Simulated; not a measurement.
# Lu2Co4, r2SCAN with spin-orbit coupling: a self-consistent calculation at fixed positions

Program: an electronic-structure code (development build), plane waves with its own PAW datasets. The cell is strained, with displaced atoms. It was generated, and needn't be a real material.

## Input

Lengths are in Å, energies in eV and positions fractional. Keys for the starting density, mixing and convergence are left out.

```yaml
crystal:
  lattice:
    - [-0.016614, 3.613171, 3.580239]
    - [3.590072, 0.014637, 3.548988]
    - [3.625139, 3.616988, -0.020431]
  atoms:
    - { symbol: Lu, position: [0.01372, 0.990215, 0.027685] }
    - { symbol: Lu, position: [0.22594, 0.276291, 0.247333] }
    - { symbol: Co, position: [0.642485, 0.621344, 0.603553], spin: 3, spin_axis: [-0.00327, 0.71033, 0.70386] }
    - { symbol: Co, position: [0.130069, 0.616104, 0.634208], spin: 3, spin_axis: [-0.00327, 0.71033, 0.70386] }
    - { symbol: Co, position: [0.627237, 0.619257, 0.110041], spin: 3, spin_axis: [-0.00327, 0.71033, 0.70386] }
    - { symbol: Co, position: [0.637119, 0.129122, 0.650051], spin: 3, spin_axis: [-0.00327, 0.71033, 0.70386] }
kpoints:
  mp_grid: { grid: [4, 5, 4], shift: [0.5, 0.0, 0.5] }
magnetization:
  noncollinear: true
  spin_orbit: true
scf:
  occupations: { method: gaussian, width: 0.1718 }
hamiltonian:
  pseudopotentials: { kind: paw_fr }
  xc: r2scan
basis:
  ecutwfc: 500
```

## Result

- Free energy: -49959.2983 eV per cell, -8326.5497 eV per atom (its zero depends on the PAW datasets)
- Energy extrapolated to zero smearing: -49959.2544 eV per cell
- Valence electrons: 118
- k-points at the start of the run: 80
- Spin: spinor wavefunctions
- Total spin moment of the cell: about (0.0, 3.4, 3.4) μB

Electrons near each atom are the smooth valence density's integral over a sphere (radii in Å: Lu 1.40, Co 1.39). The spheres may overlap, only waves up to 11 Å⁻¹ are summed, and the values aren't ionic charges. The spin moments are the program's own, under a smooth weight round each atom that overlaps its neighbours', so an atom can show some of a neighbour's spin and they needn't add up to the total.

| Atom | Electrons | Spin moment (x, y, z), μB |
|---|---|---|
| Lu 1 | 23.02 | 0.00, -0.17, -0.16 |
| Lu 2 | 23.03 | 0.00, -0.17, -0.16 |
| Co 3 | 16.71 | -0.01, 1.12, 1.11 |
| Co 4 | 16.74 | -0.01, 1.02, 1.01 |
| Co 5 | 16.73 | 0.00, 1.03, 1.02 |
| Co 6 | 16.70 | -0.01, 1.12, 1.11 |

Long-wave Fourier components of the smooth valence density, as the integral over the cell of the density times exp(-iG·r), in electrons:

| h k l | d, Å | Re | Im |
|---|---|---|---|
| 0 0 1 | 4.179 | 1.74 | -1.65 |
| 1 0 0 | 4.173 | 4.51 | 0.39 |
| 1 1 1 | 4.147 | -2.59 | -1.59 |
| 0 1 0 | 4.125 | -5.06 | 0.35 |
| 0 1 1 | 3.616 | 2.95 | 0.50 |
| 1 0 1 | 3.608 | -3.09 | -7.76 |
| 1 1 0 | 3.575 | 0.17 | -0.22 |
| 1 0 -1 | 2.561 | 30.4 | 2.52 |
| 1 1 2 | 2.560 | 29.3 | -15.5 |
| 1 -1 0 | 2.547 | 29.8 | 2.01 |
| 2 1 1 | 2.543 | 29.4 | -3.11 |
| 0 1 -1 | 2.535 | 30.0 | 0.00 |
| 1 2 1 | 2.524 | 30.7 | -0.21 |
| 0 1 2 | 2.189 | 23.7 | 29.8 |

This state isn't known to be the ground state.
